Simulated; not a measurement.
# S2LiRu, r2SCAN with spin-orbit coupling: a self-consistent calculation at fixed positions

Program: an electronic-structure code (development build), plane waves with its own PAW datasets. The cell is a known structure type with other elements put in, then strained and with its atoms displaced. It was generated, and needn't be a real material.

## Input

Lengths are in Å, energies in eV and positions fractional. Keys for the starting density, mixing and convergence are left out.

```yaml
crystal:
  lattice:
    - [3.428475, 0.050855, 0.037394]
    - [-1.670195, 2.950761, -0.053903]
    - [0.067901, -0.073819, 6.149529]
  atoms:
    - { symbol: S, position: [0.370447, 0.77009, 0.195563] }
    - { symbol: S, position: [0.644122, 0.259647, 0.75856] }
    - { symbol: Li, position: [0.000717, 0.976424, 0.489653] }
    - { symbol: Ru, position: [0.018723, 0.023328, 0.993921], spin: 2, spin_axis: [0.01104, -0.012, 0.99987] }
kpoints:
  mp_grid: { grid: [6, 6, 3], shift: [0.5, 0.5, 0.0] }
magnetization:
  noncollinear: true
  spin_orbit: true
scf:
  occupations: { method: fermi_dirac, width: 0.0154 }
hamiltonian:
  pseudopotentials: { kind: paw_fr }
  xc: r2scan
basis:
  ecutwfc: 500
```

## Result

- Free energy: -7903.0756 eV per cell, -1975.7689 eV per atom (its zero depends on the PAW datasets)
- Energy extrapolated to zero smearing: -7903.0747 eV per cell
- Valence electrons: 31
- k-points at the start of the run: 108
- Spin: spinor wavefunctions
- Total spin moment of the cell: about (0.0, 0.0, 1.0) μB

Electrons near each atom are the smooth valence density's integral over a sphere (radii in Å: S 1.32, Li 1.40, Ru 1.40). The spheres may overlap, only waves up to 11 Å⁻¹ are summed, and the values aren't ionic charges. The spin moments are the program's own, under a smooth weight round each atom that overlaps its neighbours', so an atom can show some of a neighbour's spin and they needn't add up to the total.

| Atom | Electrons | Spin moment (x, y, z), μB |
|---|---|---|
| S 1 | 5.66 | 0.00, 0.00, 0.07 |
| S 2 | 5.52 | 0.00, 0.00, 0.12 |
| Li 3 | 2.74 | 0.00, 0.00, 0.01 |
| Ru 4 | 15.43 | 0.01, -0.01, 0.65 |

Long-wave Fourier components of the smooth valence density, as its integral over the cell times exp(-iG·r), in electrons:

| h k l | d, Å | Re | Im |
|---|---|---|---|
| 0 0 1 | 6.147 | 13.4 | 0.67 |
| 0 0 2 | 3.074 | 6.78 | -0.50 |
| 1 0 0 | 3.009 | 7.97 | -0.99 |
| 0 1 0 | 2.974 | 11.5 | -1.14 |
| 1 -1 0 | 2.932 | 7.27 | -0.19 |
| 1 0 1 | 2.710 | 3.20 | -1.20 |
| 0 1 -1 | 2.703 | 2.74 | -0.74 |
| 1 0 -1 | 2.694 | 9.41 | -1.70 |
| 1 -1 1 | 2.679 | 8.82 | 1.09 |
| 0 1 1 | 2.652 | 10.9 | -1.12 |
| 1 -1 -1 | 2.615 | 3.72 | 0.59 |
| 0 1 -2 | 2.164 | 7.08 | -1.05 |
| 1 0 2 | 2.158 | 8.75 | 0.07 |
| 1 -1 2 | 2.155 | 9.89 | 1.28 |

This state isn't known to be the ground state.
